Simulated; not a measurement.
# Rb2Li8H2, PBEsol: a self-consistent calculation at fixed positions

Program: an electronic-structure code (development build), plane waves with its own PAW datasets. The cell is a known structure type with other elements put in, at an estimated volume. It was generated, and needn't be a real material.

## Input

Lengths are in Å, energies in eV and positions fractional. Keys for the starting density, mixing and convergence are left out.

```yaml
crystal:
  lattice:
    - [0.0, 5.647554, 0.0]
    - [5.647554, 0.0, 0.0]
    - [2.823777, 2.823777, -5.719299]
  atoms:
    - { symbol: Rb, position: [0.875, 0.625, 0.75] }
    - { symbol: Rb, position: [0.125, 0.375, 0.25] }
    - { symbol: Li, position: [0.8263, 0.9759, 0.4362] }
    - { symbol: Li, position: [0.4759, 0.7375, 0.9362] }
    - { symbol: Li, position: [0.2375, 0.5879, 0.4362] }
    - { symbol: Li, position: [0.0879, 0.3263, 0.9362] }
    - { symbol: Li, position: [0.1737, 0.0241, 0.5638] }
    - { symbol: Li, position: [0.5241, 0.2625, 0.0638] }
    - { symbol: Li, position: [0.7625, 0.4121, 0.5638] }
    - { symbol: Li, position: [0.9121, 0.6737, 0.0638] }
    - { symbol: H, position: [0.375, 0.125, 0.75] }
    - { symbol: H, position: [0.625, 0.875, 0.25] }
kpoints:
  mp_grid: { grid: [4, 4, 3], shift: [0.0, 0.0, 0.5] }
magnetization:
  spin_polarized: false
scf:
  occupations: { method: fermi_dirac }
  lower_state_search: "off"
hamiltonian:
  pseudopotentials: { kind: paw }
  xc: pbesol
basis:
  ecutwfc: 420
```

## Result

- Free energy: -8075.3220 eV per cell, -672.9435 eV per atom (its zero depends on the PAW datasets)
- Energy extrapolated to zero smearing: -8075.2350 eV per cell
- Valence electrons: 44
- k-points at the start of the run: 26
- Spin: not polarised

Electrons near each atom are the smooth valence density's integral over a sphere (radii in Å: Rb 1.40, Li 1.40, H 0.66). The spheres may overlap, only waves up to 11 Å⁻¹ are summed, and the values aren't ionic charges.

| Atom | Electrons |
|---|---|
| Rb 1 | 7.81 |
| Rb 2 | 7.81 |
| Li 3 | 2.91 |
| Li 4 | 2.91 |
| Li 5 | 2.91 |
| Li 6 | 2.91 |
| Li 7 | 2.91 |
| Li 8 | 2.91 |
| Li 9 | 2.91 |
| Li 10 | 2.91 |
| H 11 | 0.52 |
| H 12 | 0.52 |

Long-wave Fourier components of the smooth valence density, as its integral over the cell times exp(-iG·r), in electrons:

| h k l | d, Å | Re | Im |
|---|---|---|---|
| 0 1 0 | 5.064 | -9.76 | 0.00 |
| 0 1 1 | 5.064 | -9.76 | 0.00 |
| 1 0 0 | 5.064 | 9.76 | 0.00 |
| 1 0 1 | 5.064 | -9.77 | 0.00 |
| 1 1 0 | 3.274 | -9.56 | 0.00 |
| 1 1 2 | 3.274 | 9.57 | 0.00 |
| 1 -1 1 | 3.274 | 9.57 | 0.00 |
| 1 -1 -1 | 3.274 | -9.57 | 0.00 |
| 0 1 2 | 3.160 | 1.63 | 0.00 |
| 0 1 -1 | 3.160 | 1.62 | 0.00 |
| 1 0 2 | 3.160 | -1.63 | 0.00 |
| 1 0 -1 | 3.160 | 1.63 | 0.00 |
| 0 0 2 | 2.860 | 0.87 | 0.00 |
| 0 2 1 | 2.824 | -2.16 | 0.00 |

This state isn't known to be the ground state.
